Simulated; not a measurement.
# Be2Si2Au2, PBEsol: a self-consistent calculation at fixed positions

Program: an electronic-structure code (development build), plane waves with its own PAW datasets. The cell is a known structure type with other elements put in, at an estimated volume. It was generated, and needn't be a real material.

## Input

Lengths are in Å, energies in eV and positions fractional. Keys for the starting density, mixing and convergence are left out.

```yaml
crystal:
  lattice:
    - [1.894207, 3.280863, 0.0]
    - [-1.894207, 3.280863, 0.0]
    - [0.0, 0.0, 6.348946]
  atoms:
    - { symbol: Be, position: [0.0, 0.0, 0.0] }
    - { symbol: Be, position: [0.0, 0.0, 0.5] }
    - { symbol: Si, position: [0.3333, 0.3334, 0.295] }
    - { symbol: Si, position: [0.3334, 0.3333, 0.705] }
    - { symbol: Au, position: [0.6667, 0.6666, 0.222] }
    - { symbol: Au, position: [0.6666, 0.6667, 0.778] }
kpoints:
  mp_grid: { grid: [6, 6, 3], shift: [0.0, 0.0, 0.0] }
magnetization:
  spin_polarized: false
scf:
  occupations: { method: fermi_dirac, width: 0.0133 }
  lower_state_search: "off"
hamiltonian:
  pseudopotentials: { kind: paw }
  xc: pbesol
basis:
  ecutwfc: 420
```

## Result

- Free energy: -27434.9820 eV per cell, -4572.4970 eV per atom (its zero depends on the PAW datasets)
- Energy extrapolated to zero smearing: -27434.9808 eV per cell
- Valence electrons: 50
- k-points at the start of the run: 34
- Spin: not polarised

Electrons near each atom are the smooth valence density's integral over a sphere (radii in Å: Be 1.31, Si 1.40, Au 1.40). The spheres may overlap, only waves up to 11 Å⁻¹ are summed, and the values aren't ionic charges.

| Atom | Electrons |
|---|---|
| Be 1 | 1.74 |
| Be 2 | 1.75 |
| Si 3 | 4.34 |
| Si 4 | 4.34 |
| Au 5 | 18.50 |
| Au 6 | 18.50 |

Long-wave Fourier components of the smooth valence density, as its integral over the cell times exp(-iG·r), in electrons:

| h k l | d, Å | Re | Im |
|---|---|---|---|
| 0 0 1 | 6.349 | 4.20 | 0.00 |
| 1 1 0 | 3.281 | -12.7 | -19.4 |
| 0 1 0 | 3.281 | -12.7 | 19.4 |
| 1 0 0 | 3.281 | -12.7 | 19.4 |
| 0 0 2 | 3.175 | -23.9 | 0.00 |
| 1 1 1 | 2.915 | -1.67 | -3.93 |
| 1 1 -1 | 2.915 | -1.67 | -3.93 |
| 0 1 1 | 2.915 | -1.67 | 3.93 |
| 0 1 -1 | 2.915 | -1.67 | 3.92 |
| 1 0 1 | 2.915 | -1.67 | 3.92 |
| 1 0 -1 | 2.915 | -1.67 | 3.93 |
| 1 1 2 | 2.281 | 8.50 | 13.5 |
| 1 1 -2 | 2.281 | 8.50 | 13.5 |
| 0 1 2 | 2.281 | 8.51 | -13.5 |

This state isn't known to be the ground state.
